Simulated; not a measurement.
# As6V8, PBE: a self-consistent calculation at fixed positions

Program: an electronic-structure code (development build), plane waves with its own PAW datasets. The cell is strained, with displaced atoms. It was generated, and needn't be a real material.

## Input

Lengths are in Å, energies in eV and positions fractional. Keys for the starting density, mixing and convergence are left out.

```yaml
crystal:
  lattice:
    - [0.059873, 3.402756, -0.030224]
    - [6.887853, -1.580274, 0.067743]
    - [1.62928, 0.110578, -9.050325]
  atoms:
    - { symbol: As, position: [0.12798, 0.146903, 0.730954] }
    - { symbol: As, position: [0.905574, 0.894359, 0.265524] }
    - { symbol: V, position: [0.002425, 0.985884, 0.005666] }
    - { symbol: As, position: [0.781068, 0.630849, 0.658654] }
    - { symbol: As, position: [0.248465, 0.356997, 0.359599] }
    - { symbol: V, position: [0.988892, 0.987856, 0.483795] }
    - { symbol: V, position: [0.442044, 0.875086, 0.755855] }
    - { symbol: V, position: [0.575616, 0.115258, 0.251777] }
    - { symbol: V, position: [0.167412, 0.452985, 0.824145] }
    - { symbol: V, position: [0.785246, 0.540047, 0.215625] }
    - { symbol: As, position: [0.353387, 0.71228, 0.976892] }
    - { symbol: As, position: [0.685902, 0.2907, 0.981692] }
    - { symbol: V, position: [0.694446, 0.324804, 0.564203] }
    - { symbol: V, position: [0.377735, 0.657622, 0.428013] }
kpoints:
  mp_grid: { grid: [5, 3, 2], shift: [0.5, 0.0, 0.0] }
magnetization:
  spin_polarized: false
scf:
  occupations: { method: fermi_dirac }
  lower_state_search: "off"
hamiltonian:
  pseudopotentials: { kind: paw }
  xc: pbe
basis:
  ecutwfc: 420
```

## Result

- Free energy: -52438.1532 eV per cell, -3745.5824 eV per atom (its zero depends on the PAW datasets)
- Energy extrapolated to zero smearing: -52437.9380 eV per cell
- Valence electrons: 194
- k-points at the start of the run: 16
- Spin: not polarised

Electrons near each atom are the smooth valence density's integral over a sphere (radii in Å: As 1.40, V 1.40). The spheres may overlap, only waves up to 11 Å⁻¹ are summed, and the values aren't ionic charges.

| Atom | Electrons |
|---|---|
| As 1 | 14.57 |
| As 2 | 15.03 |
| V 3 | 12.28 |
| As 4 | 14.51 |
| As 5 | 14.78 |
| V 6 | 12.37 |
| V 7 | 12.55 |
| V 8 | 12.67 |
| V 9 | 12.74 |
| V 10 | 12.30 |
| As 11 | 14.48 |
| As 12 | 14.42 |
| V 13 | 12.42 |
| V 14 | 12.38 |

Long-wave Fourier components of the smooth valence density, as its integral over the cell times exp(-iG·r), in electrons:

| h k l | d, Å | Re | Im |
|---|---|---|---|
| 0 0 1 | 9.061 | -5.43 | 1.35 |
| 0 1 0 | 6.815 | 0.71 | -1.78 |
| 0 1 1 | 5.952 | 5.62 | -2.60 |
| 0 1 -1 | 5.051 | 4.39 | 6.78 |
| 0 0 2 | 4.531 | -10.0 | 13.9 |
| 0 1 2 | 4.107 | -1.30 | -4.19 |
| 0 1 -2 | 3.509 | -5.99 | 3.47 |
| 0 2 0 | 3.408 | 2.97 | 3.04 |
| 0 2 1 | 3.384 | 1.23 | -8.15 |
| 1 0 0 | 3.324 | 6.13 | 3.97 |
| 1 -1 0 | 3.276 | 12.0 | 2.93 |
| 1 0 1 | 3.182 | 10.6 | -1.07 |
| 1 -1 -1 | 3.103 | -13.7 | 8.85 |
| 1 0 -1 | 3.063 | -15.2 | -2.74 |

This state isn't known to be the ground state.
